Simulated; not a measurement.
# C2O2N4H8, a composed functional: a self-consistent calculation at fixed positions

Program: an electronic-structure code (development build), plane waves with its own PAW datasets. The cell matches entry 1008775 of the Crystallography Open Database, at 0.970 times its volume per atom.

## Input

Lengths are in Å, energies in eV and positions fractional. Keys for the starting density, mixing and convergence are left out.

```yaml
crystal:
  lattice:
    - [5.5189553, 0.0, 0.0]
    - [0.0, 5.5189553, 0.0]
    - [0.0, 0.0, 4.64399897]
  atoms:
    - { symbol: C, position: [0.0, 0.5, 0.329] }
    - { symbol: C, position: [0.5, 0.0, 0.671] }
    - { symbol: O, position: [0.0, 0.5, 0.597] }
    - { symbol: O, position: [0.5, 0.0, 0.403] }
    - { symbol: "N", position: [0.1455, 0.6455, 0.1791] }
    - { symbol: "N", position: [0.6455, 0.8545, 0.8209] }
    - { symbol: "N", position: [0.8545, 0.3545, 0.1791] }
    - { symbol: "N", position: [0.3545, 0.1455, 0.8209] }
    - { symbol: H, position: [0.2561, 0.7561, 0.2855] }
    - { symbol: H, position: [0.7561, 0.7439, 0.7145] }
    - { symbol: H, position: [0.7439, 0.2439, 0.2855] }
    - { symbol: H, position: [0.2439, 0.2561, 0.7145] }
    - { symbol: H, position: [0.1429, 0.6429, 0.963] }
    - { symbol: H, position: [0.6429, 0.8571, 0.037] }
    - { symbol: H, position: [0.8571, 0.3571, 0.963] }
    - { symbol: H, position: [0.3571, 0.1429, 0.037] }
kpoints:
  mp_grid: { grid: [3, 3, 4], shift: [0.0, 0.0, 0.0] }
magnetization:
  spin_polarized: false
scf:
  occupations: { method: fermi_dirac }
  lower_state_search: "off"
hamiltonian:
  pseudopotentials: { kind: paw }
  xc: { exchange: r2scan, correlation: pbesol }
basis:
  ecutwfc: 500
```

## Result

- Free energy: -3321.1398 eV per cell, -207.5712 eV per atom (its zero depends on the PAW datasets)
- Energy extrapolated to zero smearing: -3321.1398 eV per cell
- Valence electrons: 48
- k-points at the start of the run: 9
- Spin: not polarised

Electrons near each atom are the smooth valence density's integral over a sphere (radii in Å: C 1.06, O 0.95, N 1.02, H 0.66). The spheres may overlap, only waves up to 11 Å⁻¹ are summed, and the values aren't ionic charges.

| Atom | Electrons |
|---|---|
| C 1 | 5.73 |
| C 2 | 5.73 |
| O 3 | 6.05 |
| O 4 | 6.05 |
| N 5 | 5.73 |
| N 6 | 5.73 |
| N 7 | 5.73 |
| N 8 | 5.73 |
| H 9 | 0.99 |
| H 10 | 0.99 |
| H 11 | 0.99 |
| H 12 | 0.99 |
| H 13 | 0.97 |
| H 14 | 0.97 |
| H 15 | 0.97 |
| H 16 | 0.97 |

Long-wave Fourier components of the smooth valence density, as its integral over the cell times exp(-iG·r), in electrons:

| h k l | d, Å | Re | Im |
|---|---|---|---|
| 0 0 1 | 4.644 | -1.88 | 0.00 |
| 1 1 0 | 3.902 | -22.4 | 0.00 |
| 1 -1 0 | 3.902 | -22.4 | 0.00 |
| 0 1 1 | 3.553 | 0.00 | 6.71 |
| 0 1 -1 | 3.553 | 0.00 | -6.71 |
| 1 0 1 | 3.553 | 0.00 | -6.71 |
| 1 0 -1 | 3.553 | 0.00 | 6.71 |
| 1 1 1 | 2.988 | 6.35 | -9.74 |
| 1 1 -1 | 2.988 | 6.35 | 9.74 |
| 1 -1 1 | 2.988 | 6.35 | 9.74 |
| 1 -1 -1 | 2.988 | 6.35 | -9.74 |
| 0 2 0 | 2.760 | 6.52 | 0.00 |
| 2 0 0 | 2.760 | 6.52 | 0.00 |
| 1 2 0 | 2.468 | -10.3 | 0.00 |

This state isn't known to be the ground state.
